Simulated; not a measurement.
# Sr2NCl, r2SCAN: a self-consistent calculation at fixed positions

Program: an electronic-structure code (development build), plane waves with its own PAW datasets. The cell is a known structure type with other elements put in, at an estimated volume. It was generated, and needn't be a real material.

## Input

Lengths are in Å, energies in eV and positions fractional. Keys for the starting density, mixing and convergence are left out.

```yaml
crystal:
  lattice:
    - [3.864685, 0.0, 0.0]
    - [-1.932343, 3.346917, 0.0]
    - [0.0, -2.231275, 7.153982]
  atoms:
    - { symbol: Sr, position: [0.2277, 0.4554, 0.6831] }
    - { symbol: Sr, position: [0.7723, 0.5446, 0.3169] }
    - { symbol: "N", position: [0.5, 0.0, 0.5] }
    - { symbol: Cl, position: [0.0, 0.0, 0.0] }
kpoints:
  mp_grid: { grid: [5, 6, 3], shift: [0.0, 0.5, 0.0] }
magnetization:
  spin_polarized: false
scf:
  occupations: { method: fermi_dirac, width: 0.0509 }
  lower_state_search: "off"
hamiltonian:
  pseudopotentials: { kind: paw }
  xc: r2scan
basis:
  ecutwfc: 500
```

## Result

- Free energy: -8585.2581 eV per cell, -2146.3145 eV per atom (its zero depends on the PAW datasets)
- Energy extrapolated to zero smearing: -8585.2581 eV per cell
- Valence electrons: 32
- k-points at the start of the run: 45
- Spin: not polarised

Electrons near each atom are the smooth valence density's integral over a sphere (radii in Å: Sr 1.40, N 1.02, Cl 1.28). The spheres may overlap, only waves up to 11 Å⁻¹ are summed, and the values aren't ionic charges.

| Atom | Electrons |
|---|---|
| Sr 1 | 8.13 |
| Sr 2 | 8.13 |
| N 3 | 4.75 |
| Cl 4 | 6.25 |

Long-wave Fourier components of the smooth valence density, as its integral over the cell times exp(-iG·r), in electrons:

| h k l | d, Å | Re | Im |
|---|---|---|---|
| 0 0 1 | 7.154 | -5.60 | 0.00 |
| 0 0 2 | 3.577 | 1.09 | 0.00 |
| 1 -1 0 | 3.307 | 1.51 | 0.00 |
| 0 1 -1 | 3.307 | 1.51 | 0.00 |
| 1 0 0 | 3.307 | 1.51 | 0.00 |
| 1 -1 1 | 3.195 | -1.97 | 0.00 |
| 0 1 0 | 3.195 | -1.97 | 0.00 |
| 1 0 -1 | 3.195 | -1.97 | 0.00 |
| 1 -1 -1 | 2.840 | 14.1 | 0.00 |
| 0 1 -2 | 2.840 | 14.1 | 0.00 |
| 1 0 1 | 2.840 | 14.1 | 0.00 |
| 1 0 -2 | 2.639 | 4.83 | 0.00 |
| 1 -1 2 | 2.639 | 4.83 | 0.00 |
| 0 1 1 | 2.639 | 4.83 | 0.00 |

This state isn't known to be the ground state.
